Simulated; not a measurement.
# C2IrPr2, a composed functional: a self-consistent calculation at fixed positions

Program: an electronic-structure code (development build), plane waves with its own PAW datasets. The cell is a known structure type with other elements put in, at an estimated volume. It was generated, and needn't be a real material.

## Input

Lengths are in Å, energies in eV and positions fractional. Keys for the starting density, mixing and convergence are left out.

```yaml
crystal:
  lattice:
    - [0.0, 3.627969, 0.0]
    - [3.627969, 0.0, 0.0]
    - [1.813985, 1.813985, -6.505671]
  atoms:
    - { symbol: C, position: [0.1677, 0.1677, 0.6646] }
    - { symbol: C, position: [0.8323, 0.8323, 0.3354] }
    - { symbol: Ir, position: [0.0, 0.0, 0.0] }
    - { symbol: Pr, position: [0.3548, 0.3548, 0.2904] }
    - { symbol: Pr, position: [0.6452, 0.6452, 0.7096] }
kpoints:
  mp_grid: { grid: [5, 5, 3], shift: [0.5, 0.5, 0.5] }
magnetization:
  spin_polarized: false
scf:
  occupations: { method: fermi_dirac }
  lower_state_search: "off"
hamiltonian:
  pseudopotentials: { kind: paw }
  xc: { exchange: { rpw86: 0.2, pbe: 0.8 }, correlation: vwn5 }
basis:
  ecutwfc: 420
```

## Result

- Free energy: -26584.0688 eV per cell, -5316.8138 eV per atom (its zero depends on the PAW datasets)
- Energy extrapolated to zero smearing: -26583.8448 eV per cell
- Valence electrons: 51
- k-points at the start of the run: 24
- Spin: not polarised

Electrons near each atom are the smooth valence density's integral over a sphere (radii in Å: C 1.06, Ir 1.40, Pr 1.40). The spheres may overlap, only waves up to 11 Å⁻¹ are summed, and the values aren't ionic charges.

| Atom | Electrons |
|---|---|
| C 1 | 3.74 |
| C 2 | 3.74 |
| Ir 3 | 15.99 |
| Pr 4 | 10.54 |
| Pr 5 | 10.54 |

Long-wave Fourier components of the smooth valence density, as its integral over the cell times exp(-iG·r), in electrons:

| h k l | d, Å | Re | Im |
|---|---|---|---|
| 0 0 1 | 6.506 | 5.95 | 0.00 |
| 0 1 1 | 3.495 | 5.84 | 0.00 |
| 1 0 1 | 3.495 | 5.84 | 0.00 |
| 0 1 0 | 3.495 | 5.84 | 0.00 |
| 1 0 0 | 3.495 | 5.84 | 0.00 |
| 0 0 2 | 3.253 | -2.48 | 0.00 |
| 0 1 2 | 2.783 | 13.9 | 0.00 |
| 0 1 -1 | 2.783 | 13.9 | 0.00 |
| 1 0 2 | 2.783 | 13.9 | 0.00 |
| 1 0 -1 | 2.783 | 13.9 | 0.00 |
| 1 1 1 | 2.565 | 21.0 | 0.00 |
| 1 -1 0 | 2.565 | 21.0 | 0.00 |
| 1 1 0 | 2.386 | 3.77 | 0.00 |
| 1 1 2 | 2.386 | 3.77 | 0.00 |

This state isn't known to be the ground state.
